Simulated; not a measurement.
# Sr4Bi4Zn2, PBE: a self-consistent calculation at fixed positions

Program: an electronic-structure code (development build), plane waves with its own PAW datasets. The cell is a known structure type with other elements put in, then strained and with its atoms displaced. It was generated, and needn't be a real material.

## Input

Lengths are in Å, energies in eV and positions fractional. Keys for the starting density, mixing and convergence are left out.

```yaml
crystal:
  lattice:
    - [-0.019347, 0.157579, 6.889899]
    - [7.192872, -3.614351, 3.34449]
    - [7.294479, 3.776218, -3.383585]
  atoms:
    - { symbol: Sr, position: [0.392361, 0.997957, 0.716531] }
    - { symbol: Sr, position: [0.814487, 0.869353, 0.415405] }
    - { symbol: Sr, position: [0.275749, 0.608062, 0.118099] }
    - { symbol: Sr, position: [0.854543, 0.305138, 0.973189] }
    - { symbol: Bi, position: [0.288648, 0.825508, 0.426342] }
    - { symbol: Bi, position: [0.76205, 0.127002, 0.598158] }
    - { symbol: Bi, position: [0.214967, 0.348321, 0.853362] }
    - { symbol: Bi, position: [0.777873, 0.574939, 0.189293] }
    - { symbol: Zn, position: [0.279826, 0.468851, 0.517571] }
    - { symbol: Zn, position: [0.752777, 0.487955, 0.562541] }
kpoints:
  mp_grid: { grid: [4, 3, 3], shift: [0.0, 0.5, 0.0] }
magnetization:
  spin_polarized: false
scf:
  occupations: { method: fermi_dirac }
  lower_state_search: "off"
hamiltonian:
  pseudopotentials: { kind: paw }
  xc: pbe
basis:
  ecutwfc: 420
```

## Result

- Free energy: -70406.5954 eV per cell, -7040.6595 eV per atom (its zero depends on the PAW datasets)
- Energy extrapolated to zero smearing: -70406.5755 eV per cell
- Valence electrons: 124
- k-points at the start of the run: 19
- Spin: not polarised

Electrons near each atom are the smooth valence density's integral over a sphere (radii in Å: Sr 1.40, Bi 1.40, Zn 1.40). The spheres may overlap, only waves up to 11 Å⁻¹ are summed, and the values aren't ionic charges.

| Atom | Electrons |
|---|---|
| Sr 1 | 7.97 |
| Sr 2 | 8.02 |
| Sr 3 | 7.98 |
| Sr 4 | 7.99 |
| Bi 5 | 12.96 |
| Bi 6 | 12.92 |
| Bi 7 | 12.96 |
| Bi 8 | 12.93 |
| Zn 9 | 11.00 |
| Zn 10 | 11.15 |

Long-wave Fourier components of the smooth valence density, as its integral over the cell times exp(-iG·r), in electrons:

| h k l | d, Å | Re | Im |
|---|---|---|---|
| 0 1 1 | 7.242 | 18.3 | -2.01 |
| 0 0 1 | 6.751 | -25.4 | 5.13 |
| 0 1 0 | 6.629 | -21.3 | -1.87 |
| 1 0 -1 | 6.233 | 0.79 | -2.41 |
| 1 1 0 | 6.203 | 1.27 | -4.63 |
| 1 0 0 | 5.201 | 1.44 | 1.33 |
| 1 1 -1 | 4.976 | -8.23 | -0.44 |
| 1 1 1 | 4.246 | -17.8 | -13.8 |
| 1 -1 -1 | 4.203 | 16.0 | 4.98 |
| 1 0 -2 | 4.138 | -21.3 | -4.28 |
| 0 1 2 | 4.108 | -10.3 | 8.37 |
| 1 2 0 | 4.065 | 16.2 | 9.33 |
| 0 2 1 | 4.026 | -24.7 | -3.68 |
| 1 -1 -2 | 3.965 | 0.60 | 3.87 |

This state isn't known to be the ground state.
